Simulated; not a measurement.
# PdCl2O2H4, a composed functional: a self-consistent calculation at fixed positions

Program: an electronic-structure code (development build), plane waves with its own PAW datasets. The cell is a slab in vacuum. It was generated, and needn't be a real material.

## Input

Lengths are in Å, energies in eV and positions fractional. Keys for the starting density, mixing and convergence are left out.

```yaml
crystal:
  lattice:
    - [6.424874, 0.0, 0.0]
    - [-1.2419, 5.724462, 0.0]
    - [0.0, 0.0, 12.599485]
  atoms:
    - { symbol: Pd, position: [0.720583, 0.97519, 0.221393] }
    - { symbol: Cl, position: [0.070537, 0.226758, 0.148235] }
    - { symbol: Cl, position: [0.701317, 0.76323, 0.035576] }
    - { symbol: O, position: [0.207152, 0.744305, 0.030168] }
    - { symbol: O, position: [0.577368, 0.252334, 0.153983] }
    - { symbol: H, position: [0.361711, 0.783824, 0.049547] }
    - { symbol: H, position: [0.150629, 0.595407, 0.063863] }
    - { symbol: H, position: [0.42819, 0.230445, 0.153511] }
    - { symbol: H, position: [0.636318, 0.391123, 0.132744] }
kpoints:
  mp_grid: { grid: [3, 3, 1], shift: [0.0, 0.0, 0.0] }
magnetization:
  spin_polarized: false
scf:
  occupations: { method: methfessel_paxton, width: 0.0281 }
  lower_state_search: "off"
hamiltonian:
  pseudopotentials: { kind: paw }
  xc: { exchange: { pbe: 0.24, rpw86: 0.76 }, correlation: vwn5 }
basis:
  ecutwfc: 420
```

## Result

- Free energy: -10504.0212 eV per cell, -1167.1135 eV per atom (its zero depends on the PAW datasets)
- Energy extrapolated to zero smearing: -10504.0217 eV per cell
- Valence electrons: 48
- k-points at the start of the run: 5
- Spin: not polarised

Electrons near each atom are the smooth valence density's integral over a sphere (radii in Å: Pd 1.40, Cl 1.28, O 0.95, H 0.66). The spheres may overlap, only waves up to 11 Å⁻¹ are summed, and the values aren't ionic charges.

| Atom | Electrons |
|---|---|
| Pd 1 | 16.79 |
| Cl 2 | 6.08 |
| Cl 3 | 6.04 |
| O 4 | 5.91 |
| O 5 | 6.12 |
| H 6 | 0.98 |
| H 7 | 1.05 |
| H 8 | 1.12 |
| H 9 | 1.36 |

Long-wave Fourier components of the smooth valence density, as its integral over the cell times exp(-iG·r), in electrons:

| h k l | d, Å | Re | Im |
|---|---|---|---|
| 0 0 1 | 12.600 | 26.0 | -32.0 |
| 0 0 2 | 6.300 | -7.06 | -24.0 |
| 1 0 0 | 6.279 | -3.92 | 14.8 |
| 0 1 0 | 5.724 | 15.5 | 2.41 |
| 1 0 1 | 5.620 | 13.9 | 5.45 |
| 1 0 -1 | 5.620 | -16.2 | -1.79 |
| 0 1 1 | 5.212 | -2.27 | -9.59 |
| 0 1 -1 | 5.212 | 7.78 | 20.2 |
| 1 -1 0 | 4.763 | -1.35 | 14.3 |
| 1 -1 1 | 4.455 | 11.7 | 3.04 |
| 1 -1 -1 | 4.455 | -14.3 | 2.56 |
| 1 0 2 | 4.447 | 7.95 | -12.6 |
| 1 0 -2 | 4.447 | -2.15 | -16.7 |
| 0 1 2 | 4.237 | -18.3 | 6.78 |

This state isn't known to be the ground state.
